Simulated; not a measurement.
# Ge4Rh4Lu4, a composed functional: a self-consistent calculation at fixed positions

Program: an electronic-structure code (development build), plane waves with its own PAW datasets. The cell is a slab in vacuum. It was generated, and needn't be a real material.

## Input

Lengths are in Å, energies in eV and positions fractional. Keys for the starting density, mixing and convergence are left out.

```yaml
crystal:
  lattice:
    - [4.258164, 0.0, 0.0]
    - [0.053686, 7.566083, 0.0]
    - [0.0, 0.0, 22.23426706]
  atoms:
    - { symbol: Ge, position: [0.212745, 0.600388, 0.6150049] }
    - { symbol: Ge, position: [0.762546, 0.102261, 0.58963474] }
    - { symbol: Ge, position: [0.218347, 0.881971, 0.45349438] }
    - { symbol: Ge, position: [0.771892, 0.330791, 0.43496844] }
    - { symbol: Rh, position: [0.205035, 0.545807, 0.43533805] }
    - { symbol: Rh, position: [0.680369, 0.040853, 0.48500205] }
    - { symbol: Rh, position: [0.201183, 0.915855, 0.57825203] }
    - { symbol: Rh, position: [0.664558, 0.360179, 0.61770721] }
    - { symbol: Lu, position: [0.221955, 0.28365, 0.52646949] }
    - { symbol: Lu, position: [0.797408, 0.815177, 0.38229279] }
    - { symbol: Lu, position: [0.277982, 0.203833, 0.39321863] }
    - { symbol: Lu, position: [0.718988, 0.712572, 0.50969644] }
kpoints:
  mp_grid: { grid: [4, 3, 1], shift: [0.5, 0.5, 0.0] }
magnetization:
  spin_polarized: false
scf:
  occupations: { method: fermi_dirac }
  lower_state_search: "off"
hamiltonian:
  pseudopotentials: { kind: paw }
  xc: { exchange: r2scan, correlation: pbesol }
efield:
  axis: 3
  dipole_correction: true
basis:
  ecutwfc: 500
```

## Result

- Free energy: -101948.0037 eV per cell, -8495.6670 eV per atom (its zero depends on the PAW datasets)
- Energy extrapolated to zero smearing: -101947.9126 eV per cell
- Valence electrons: 224
- k-points at the start of the run: 6
- Spin: not polarised

Electrons near each atom are the smooth valence density's integral over a sphere (radii in Å: Ge 1.40, Rh 1.40, Lu 1.40). The spheres may overlap, only waves up to 11 Å⁻¹ are summed, and the values aren't ionic charges.

| Atom | Electrons |
|---|---|
| Ge 1 | 12.76 |
| Ge 2 | 13.72 |
| Ge 3 | 13.59 |
| Ge 4 | 13.46 |
| Rh 5 | 16.41 |
| Rh 6 | 16.73 |
| Rh 7 | 16.28 |
| Rh 8 | 16.41 |
| Lu 9 | 23.02 |
| Lu 10 | 22.96 |
| Lu 11 | 23.15 |
| Lu 12 | 23.03 |

Long-wave Fourier components of the smooth valence density, as the integral over the cell of the density times exp(-iG·r), in electrons:

| h k l | d, Å | Re | Im |
|---|---|---|---|
| 0 0 1 | 22.234 | -195 | -8.30 |
| 0 0 2 | 11.117 | 121 | 13.4 |
| 0 1 0 | 7.566 | 12.5 | -7.58 |
| 0 0 3 | 7.411 | -35.8 | -13.9 |
| 0 1 1 | 7.163 | -6.21 | -2.58 |
| 0 1 -1 | 7.163 | -17.6 | 15.1 |
| 0 1 2 | 6.255 | 2.22 | 7.33 |
| 0 1 -2 | 6.255 | 17.8 | -12.3 |
| 0 0 4 | 5.559 | -25.6 | 10.3 |
| 0 1 3 | 5.295 | -1.32 | -3.93 |
| 0 1 -3 | 5.295 | -12.3 | -1.86 |
| 0 1 4 | 4.480 | 1.31 | -3.62 |
| 0 1 -4 | 4.480 | 4.07 | 20.7 |
| 0 0 5 | 4.447 | 45.8 | -4.23 |

This state isn't known to be the ground state.
